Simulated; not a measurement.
# YbCu2Si2, a composed functional: a self-consistent calculation at fixed positions

Program: an electronic-structure code (development build), plane waves with its own PAW datasets. The cell is a known structure type with other elements put in, at an estimated volume. It was generated, and needn't be a real material.

## Input

Lengths are in Å, energies in eV and positions fractional. Keys for the starting density, mixing and convergence are left out.

```yaml
crystal:
  lattice:
    - [0.0, 3.97116634, 0.0]
    - [3.97116634, 0.0, 0.0]
    - [1.98558267, 1.98558267, -4.88056683]
  atoms:
    - { symbol: Yb, position: [0.0, 0.0, 0.0] }
    - { symbol: Cu, position: [0.75, 0.25, 0.5] }
    - { symbol: Cu, position: [0.25, 0.75, 0.5] }
    - { symbol: Si, position: [0.375, 0.375, 0.25] }
    - { symbol: Si, position: [0.625, 0.625, 0.75] }
kpoints:
  mp_grid: { grid: [5, 5, 4], shift: [0.0, 0.0, 0.0] }
magnetization:
  spin_polarized: false
scf:
  occupations: { method: tetrahedron }
  lower_state_search: "off"
hamiltonian:
  pseudopotentials: { kind: paw }
  xc: { exchange: rpbe, correlation: pbe }
basis:
  ecutwfc: 420
```

## Result

- Free energy: -28347.8139 eV per cell, -5669.5628 eV per atom (its zero depends on the PAW datasets)
- Valence electrons: 70
- k-points at the start of the run: 33
- Spin: not polarised

Electrons near each atom are the smooth valence density's integral over a sphere (radii in Å: Yb 1.40, Cu 1.40, Si 1.40). The spheres may overlap, only waves up to 11 Å⁻¹ are summed, and the values aren't ionic charges.

| Atom | Electrons |
|---|---|
| Yb 1 | 22.09 |
| Cu 2 | 18.92 |
| Cu 3 | 18.92 |
| Si 4 | 3.66 |
| Si 5 | 3.66 |

Long-wave Fourier components of the smooth valence density, as its integral over the cell times exp(-iG·r), in electrons:

| h k l | d, Å | Re | Im |
|---|---|---|---|
| 0 0 1 | 4.881 | -13.7 | 0.00 |
| 0 1 0 | 3.678 | 15.8 | 0.00 |
| 0 1 1 | 3.678 | 15.8 | 0.00 |
| 1 0 0 | 3.678 | 15.8 | 0.00 |
| 1 0 1 | 3.678 | 15.8 | 0.00 |
| 1 1 1 | 2.808 | -10.7 | 0.00 |
| 1 -1 0 | 2.808 | -10.7 | 0.00 |
| 0 1 2 | 2.517 | 15.4 | 0.00 |
| 0 1 -1 | 2.517 | 15.4 | 0.00 |
| 1 0 2 | 2.517 | 15.4 | 0.00 |
| 1 0 -1 | 2.517 | 15.4 | 0.00 |
| 0 0 2 | 2.440 | 39.3 | 0.00 |
| 1 1 0 | 2.434 | 40.2 | 0.00 |
| 1 1 2 | 2.434 | 40.2 | 0.00 |

This state isn't known to be the ground state.
